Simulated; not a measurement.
# Cs2Al2Si2O8, a composed functional: a self-consistent calculation at fixed positions

Program: an electronic-structure code (development build), plane waves with its own PAW datasets. The cell is a known structure type with other elements put in, then strained and with its atoms displaced. It was generated, and needn't be a real material.

## Input

Lengths are in Å, energies in eV and positions fractional. Keys for the starting density, mixing and convergence are left out.

```yaml
crystal:
  lattice:
    - [5.236053, -0.076408, -0.014963]
    - [-2.684198, 4.65344, -0.070389]
    - [-0.025203, -0.151453, 8.90334]
  atoms:
    - { symbol: Cs, position: [0.043083, 0.979936, 0.219019] }
    - { symbol: Cs, position: [0.98733, 0.978426, 0.727026] }
    - { symbol: Al, position: [0.32968, 0.647104, 0.053688] }
    - { symbol: Al, position: [0.682218, 0.330577, 0.556964] }
    - { symbol: Si, position: [0.344496, 0.686799, 0.438147] }
    - { symbol: Si, position: [0.665243, 0.344576, 0.927608] }
    - { symbol: O, position: [0.383006, 0.977576, 0.491726] }
    - { symbol: O, position: [0.372645, 0.378703, 0.985125] }
    - { symbol: O, position: [0.007178, 0.392808, 0.512339] }
    - { symbol: O, position: [0.617078, 0.009475, 0.980905] }
    - { symbol: O, position: [0.593132, 0.598687, 0.486048] }
    - { symbol: O, position: [0.038564, 0.593235, 0.987462] }
    - { symbol: O, position: [0.346215, 0.686398, 0.238122] }
    - { symbol: O, position: [0.677344, 0.35423, 0.746411] }
kpoints:
  mp_grid: { grid: [4, 4, 2], shift: [0.5, 0.5, 0.5] }
magnetization:
  spin_polarized: false
scf:
  occupations: { method: fermi_dirac }
  lower_state_search: "off"
hamiltonian:
  pseudopotentials: { kind: paw }
  xc:
    exchange: { pbe: { weight: 1.0, kappa: 1.292, mu: 0.217 } }
    correlation: pbesol
basis:
  ecutwfc: 420
```

## Result

- Free energy: -18308.7664 eV per cell, -1307.7690 eV per atom (its zero depends on the PAW datasets)
- Energy extrapolated to zero smearing: -18308.7664 eV per cell
- Valence electrons: 80
- k-points at the start of the run: 16
- Spin: not polarised

Electrons near each atom are the smooth valence density's integral over a sphere (radii in Å: Cs 1.40, Al 1.40, Si 1.40, O 0.95). The spheres may overlap, only waves up to 11 Å⁻¹ are summed, and the values aren't ionic charges.

| Atom | Electrons |
|---|---|
| Cs 1 | 6.77 |
| Cs 2 | 6.77 |
| Al 3 | 5.92 |
| Al 4 | 4.79 |
| Si 5 | 6.41 |
| Si 6 | 5.87 |
| O 7 | 5.97 |
| O 8 | 5.89 |
| O 9 | 5.88 |
| O 10 | 5.78 |
| O 11 | 5.86 |
| O 12 | 5.95 |
| O 13 | 5.88 |
| O 14 | 5.96 |

Long-wave Fourier components of the smooth valence density, as the integral over the cell of the density times exp(-iG·r), in electrons:

| h k l | d, Å | Re | Im |
|---|---|---|---|
| 0 0 1 | 8.899 | 0.64 | 1.68 |
| 0 1 0 | 4.612 | -4.27 | 1.71 |
| 1 -1 0 | 4.610 | -5.31 | -0.07 |
| 1 0 0 | 4.497 | -3.79 | -2.99 |
| 0 0 2 | 4.450 | 15.7 | 0.56 |
| 0 1 -1 | 4.153 | -11.6 | -0.57 |
| 1 -1 1 | 4.113 | 8.38 | 0.03 |
| 1 -1 -1 | 4.075 | -9.26 | 0.24 |
| 1 0 -1 | 4.050 | 13.1 | -2.05 |
| 0 1 1 | 4.039 | 11.6 | -3.70 |
| 1 0 1 | 3.978 | -11.6 | 0.88 |
| 0 1 -2 | 3.258 | -8.51 | 0.24 |
| 1 -1 2 | 3.220 | -8.70 | 2.15 |
| 1 0 -2 | 3.198 | -6.54 | 2.69 |

This state isn't known to be the ground state.
